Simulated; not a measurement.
# Os2Sb4, r2SCAN with spin-orbit coupling: a self-consistent calculation at fixed positions

Program: an electronic-structure code (development build), plane waves with its own PAW datasets. The cell matches entry 9009918 of the Crystallography Open Database, at 1.016 times its volume per atom.

## Input

Lengths are in Å, energies in eV and positions fractional. Keys for the starting density, mixing and convergence are left out.

```yaml
crystal:
  lattice:
    - [5.973332, 0.0, 0.0]
    - [0.0, 6.723581, 0.0]
    - [0.0, 0.0, 3.22832]
  atoms:
    - { symbol: Os, position: [0.0, 0.0, 0.0], spin: 2, spin_axis: [0.0, 0.0, 1.0] }
    - { symbol: Os, position: [0.5, 0.5, 0.5], spin: 2, spin_axis: [0.0, 0.0, 1.0] }
    - { symbol: Sb, position: [0.1848, 0.3596, 0.0] }
    - { symbol: Sb, position: [0.8152, 0.6404, 0.0] }
    - { symbol: Sb, position: [0.6848, 0.1404, 0.5] }
    - { symbol: Sb, position: [0.3152, 0.8596, 0.5] }
kpoints:
  mp_grid: { grid: [3, 3, 6], shift: [0.5, 0.0, 0.0] }
magnetization:
  noncollinear: true
  spin_orbit: true
scf:
  occupations: { method: fermi_dirac }
hamiltonian:
  pseudopotentials: { kind: paw_fr }
  xc: r2scan
basis:
  ecutwfc: 500
```

## Result

- Free energy: -48699.5150 eV per cell, -8116.5858 eV per atom (its zero depends on the PAW datasets)
- Energy extrapolated to zero smearing: -48699.5126 eV per cell
- Valence electrons: 92
- k-points at the start of the run: 16
- Spin: spinor wavefunctions, with every site's spin moment under 0.01 μB

Electrons near each atom are the smooth valence density's integral over a sphere (radii in Å: Os 1.40, Sb 1.40). The spheres may overlap, only waves up to 11 Å⁻¹ are summed, and the values aren't ionic charges.

| Atom | Electrons |
|---|---|
| Os 1 | 15.00 |
| Os 2 | 15.00 |
| Sb 3 | 13.27 |
| Sb 4 | 13.27 |
| Sb 5 | 13.27 |
| Sb 6 | 13.27 |

Long-wave Fourier components of the smooth valence density, as its integral over the cell times exp(-iG·r), in electrons:

| h k l | d, Å | Re | Im |
|---|---|---|---|
| 1 1 0 | 4.466 | 13.0 | 0.00 |
| 1 -1 0 | 4.466 | 13.0 | 0.00 |
| 0 2 0 | 3.362 | 12.8 | 0.00 |
| 2 0 0 | 2.987 | -6.00 | 0.00 |
| 1 2 0 | 2.930 | 31.1 | 0.00 |
| 1 -2 0 | 2.930 | -31.1 | 0.00 |
| 0 1 1 | 2.910 | -4.28 | 0.00 |
| 0 1 -1 | 2.910 | -4.28 | 0.00 |
| 1 0 1 | 2.840 | 30.9 | 0.00 |
| 1 0 -1 | 2.840 | 30.9 | 0.00 |
| 2 1 0 | 2.729 | -18.4 | 0.00 |
| 2 -1 0 | 2.729 | 18.4 | 0.00 |
| 1 1 1 | 2.616 | -22.2 | 0.00 |
| 1 1 -1 | 2.616 | -22.2 | 0.00 |

This state isn't known to be the ground state.
